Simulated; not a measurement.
# Sn4Sr2Cu2, PBE: a self-consistent calculation at fixed positions

Program: an electronic-structure code (development build), plane waves with its own PAW datasets. The cell is strained, with displaced atoms. It was generated, and needn't be a real material.

## Input

Lengths are in Å, energies in eV and positions fractional. Keys for the starting density, mixing and convergence are left out.

```yaml
crystal:
  lattice:
    - [4.61816, -0.113435, -0.084721]
    - [2.551711, -9.768352, 0.235137]
    - [0.083794, 0.128316, -4.839199]
  atoms:
    - { symbol: Sn, position: [0.011823, 0.91984, 0.751916] }
    - { symbol: Sn, position: [0.961272, 0.085158, 0.257725] }
    - { symbol: Sr, position: [0.397682, 0.219402, 0.764066] }
    - { symbol: Sr, position: [0.623743, 0.781693, 0.262973] }
    - { symbol: Sn, position: [0.728648, 0.500232, 0.742266] }
    - { symbol: Sn, position: [0.228106, 0.500759, 0.289322] }
    - { symbol: Cu, position: [0.184427, 0.657598, 0.739499] }
    - { symbol: Cu, position: [0.850214, 0.351721, 0.233459] }
kpoints:
  mp_grid: { grid: [4, 2, 4], shift: [0.5, 0.0, 0.5] }
magnetization:
  spin_polarized: false
scf:
  occupations: { method: fermi_dirac }
  lower_state_search: "off"
hamiltonian:
  pseudopotentials: { kind: paw }
  xc: pbe
basis:
  ecutwfc: 420
```

## Result

- Free energy: -44438.5808 eV per cell, -5554.8226 eV per atom (its zero depends on the PAW datasets)
- Energy extrapolated to zero smearing: -44438.5355 eV per cell
- Valence electrons: 114
- k-points at the start of the run: 16
- Spin: not polarised

Electrons near each atom are the smooth valence density's integral over a sphere (radii in Å: Sn 1.40, Sr 1.40, Cu 1.40). The spheres may overlap, only waves up to 11 Å⁻¹ are summed, and the values aren't ionic charges.

| Atom | Electrons |
|---|---|
| Sn 1 | 12.31 |
| Sn 2 | 12.28 |
| Sr 3 | 8.01 |
| Sr 4 | 7.99 |
| Sn 5 | 12.25 |
| Sn 6 | 12.30 |
| Cu 7 | 18.52 |
| Cu 8 | 18.47 |

Long-wave Fourier components of the smooth valence density, as its integral over the cell times exp(-iG·r), in electrons:

| h k l | d, Å | Re | Im |
|---|---|---|---|
| 0 1 0 | 9.691 | -21.1 | 0.33 |
| 0 2 0 | 4.846 | 8.72 | 0.28 |
| 0 0 1 | 4.831 | -2.94 | 0.39 |
| 1 1 0 | 4.539 | 23.6 | 0.17 |
| 1 0 0 | 4.436 | 27.4 | 0.64 |
| 0 1 -1 | 4.424 | 27.3 | -3.70 |
| 0 1 1 | 4.229 | -22.5 | -2.46 |
| 1 2 0 | 3.847 | -13.4 | 5.54 |
| 1 -1 0 | 3.666 | -11.2 | 3.62 |
| 0 2 -1 | 3.522 | -20.0 | 3.62 |
| 1 0 1 | 3.350 | 18.2 | -2.19 |
| 1 1 1 | 3.348 | -22.6 | 2.79 |
| 0 2 1 | 3.329 | 14.1 | 1.64 |
| 1 1 -1 | 3.269 | 22.0 | -9.45 |

This state isn't known to be the ground state.
